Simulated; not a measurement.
# N2Pt2Br2, PBE: a self-consistent calculation at fixed positions

Program: an electronic-structure code (development build), plane waves with its own PAW datasets. The cell is a known structure type with other elements put in, then strained and with its atoms displaced. It was generated, and needn't be a real material.

## Input

Lengths are in Å, energies in eV and positions fractional. Keys for the starting density, mixing and convergence are left out.

```yaml
crystal:
  lattice:
    - [3.7932, 0.011734, -0.0259]
    - [0.011734, 3.809887, -0.108308]
    - [-0.052207, -0.218318, 7.254594]
  atoms:
    - { symbol: "N", position: [0.022167, 0.987199, 0.994926] }
    - { symbol: "N", position: [0.509823, 0.509858, 0.994856] }
    - { symbol: Pt, position: [0.000574, 0.507661, 0.13378] }
    - { symbol: Pt, position: [0.504346, 0.968006, 0.851019] }
    - { symbol: Br, position: [0.009866, 0.548587, 0.645627] }
    - { symbol: Br, position: [0.497189, 0.008717, 0.349573] }
kpoints:
  mp_grid: { grid: [5, 5, 3], shift: [0.0, 0.0, 0.0] }
magnetization:
  spin_polarized: false
scf:
  occupations: { method: gaussian, width: 0.0845 }
  lower_state_search: "off"
hamiltonian:
  pseudopotentials: { kind: paw }
  xc: pbe
basis:
  ecutwfc: 420
```

## Result

- Free energy: -31374.6079 eV per cell, -5229.1013 eV per atom (its zero depends on the PAW datasets)
- Energy extrapolated to zero smearing: -31374.6034 eV per cell
- Valence electrons: 60
- k-points at the start of the run: 38
- Spin: not polarised

Electrons near each atom are the smooth valence density's integral over a sphere (radii in Å: N 1.02, Pt 1.40, Br 1.40). The spheres may overlap, only waves up to 11 Å⁻¹ are summed, and the values aren't ionic charges.

| Atom | Electrons |
|---|---|
| N 1 | 4.64 |
| N 2 | 4.65 |
| Pt 3 | 16.85 |
| Pt 4 | 16.86 |
| Br 5 | 5.97 |
| Br 6 | 5.95 |

Long-wave Fourier components of the smooth valence density, as its integral over the cell times exp(-iG·r), in electrons:

| h k l | d, Å | Re | Im |
|---|---|---|---|
| 0 0 1 | 7.245 | 22.6 | 1.15 |
| 0 1 0 | 3.805 | -0.05 | 4.72 |
| 1 0 0 | 3.793 | -0.03 | -0.31 |
| 0 0 2 | 3.623 | 0.33 | -0.03 |
| 0 1 -1 | 3.453 | 1.47 | -11.1 |
| 1 0 -1 | 3.379 | 0.93 | 12.9 |
| 1 0 1 | 3.341 | 0.62 | -12.7 |
| 0 1 1 | 3.290 | -3.43 | 14.3 |
| 0 1 -2 | 2.704 | -1.29 | -23.2 |
| 1 1 0 | 2.694 | -17.7 | -0.84 |
| 1 -1 0 | 2.679 | -17.5 | 0.42 |
| 1 0 -2 | 2.638 | 2.22 | 22.2 |
| 1 0 2 | 2.602 | 1.48 | -22.3 |
| 1 1 -1 | 2.568 | -4.81 | -1.49 |

This state isn't known to be the ground state.
